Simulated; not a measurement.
# Ir2LiO6Ni3, BLYP: a self-consistent calculation at fixed positions

Program: an electronic-structure code (development build), plane waves with its own PAW datasets. The cell is disordered. It was generated, and needn't be a real material.

## Input

Lengths are in Å, energies in eV and positions fractional. Keys for the starting density, mixing and convergence are left out.

```yaml
crystal:
  lattice:
    - [5.129398, -0.488604, -0.20447]
    - [-0.663608, 5.375646, -0.113467]
    - [-0.923851, 0.356143, 5.046755]
  atoms:
    - { symbol: Ir, position: [0.901607, 0.567346, 0.348224] }
    - { symbol: Ir, position: [0.404424, 0.829978, 0.813201] }
    - { symbol: Li, position: [0.812515, 0.096314, 0.17236] }
    - { symbol: O, position: [0.543675, 0.374936, 0.528733] }
    - { symbol: O, position: [0.155078, 0.960018, 0.42677] }
    - { symbol: O, position: [0.696992, 0.846822, 0.491371] }
    - { symbol: O, position: [0.185567, 0.287267, 0.454079] }
    - { symbol: O, position: [0.165881, 0.982595, 0.064792] }
    - { symbol: O, position: [0.179008, 0.509731, 0.083735] }
    - { symbol: Ni, position: [0.399168, 0.307685, 0.894953] }
    - { symbol: Ni, position: [0.890298, 0.189807, 0.700915] }
    - { symbol: Ni, position: [0.826889, 0.616995, 0.829014] }
kpoints:
  mp_grid: { grid: [4, 4, 4], shift: [0.5, 0.0, 0.0] }
magnetization:
  spin_polarized: false
scf:
  occupations: { method: fermi_dirac }
  lower_state_search: "off"
hamiltonian:
  pseudopotentials: { kind: paw }
  xc: blyp
basis:
  ecutwfc: 420
```

## Result

- Free energy: -45068.7589 eV per cell, -3755.7299 eV per atom (its zero depends on the PAW datasets)
- Energy extrapolated to zero smearing: -45068.4791 eV per cell
- Valence electrons: 127
- k-points at the start of the run: 32
- Spin: not polarised

Electrons near each atom are the smooth valence density's integral over a sphere (radii in Å: Ir 1.40, Li 1.40, O 0.95, Ni 1.38). The spheres may overlap, only waves up to 11 Å⁻¹ are summed, and the values aren't ionic charges.

| Atom | Electrons |
|---|---|
| Ir 1 | 15.70 |
| Ir 2 | 15.54 |
| Li 3 | 3.05 |
| O 4 | 5.46 |
| O 5 | 5.43 |
| O 6 | 5.48 |
| O 7 | 5.45 |
| O 8 | 5.43 |
| O 9 | 5.46 |
| Ni 10 | 17.46 |
| Ni 11 | 17.44 |
| Ni 12 | 17.63 |

Long-wave Fourier components of the smooth valence density, as its integral over the cell times exp(-iG·r), in electrons:

| h k l | d, Å | Re | Im |
|---|---|---|---|
| 0 1 0 | 5.290 | -12.6 | -4.99 |
| 0 0 1 | 5.011 | 3.01 | 30.5 |
| 1 0 0 | 4.919 | 10.7 | 5.07 |
| 1 -1 0 | 4.038 | 4.80 | -13.6 |
| 1 0 -1 | 3.961 | -4.26 | -2.38 |
| 0 1 1 | 3.680 | 2.49 | 4.82 |
| 0 1 -1 | 3.596 | -10.8 | -0.52 |
| 1 -1 -1 | 3.492 | 8.23 | -8.49 |
| 1 1 0 | 3.282 | -13.0 | -9.51 |
| 1 0 1 | 3.185 | -20.1 | -24.1 |
| 1 1 -1 | 2.924 | -12.6 | 2.41 |
| 1 -1 1 | 2.883 | -3.36 | -6.30 |
| 0 2 0 | 2.645 | -9.26 | -1.95 |
| 1 1 1 | 2.596 | 4.68 | 12.4 |

This state isn't known to be the ground state.
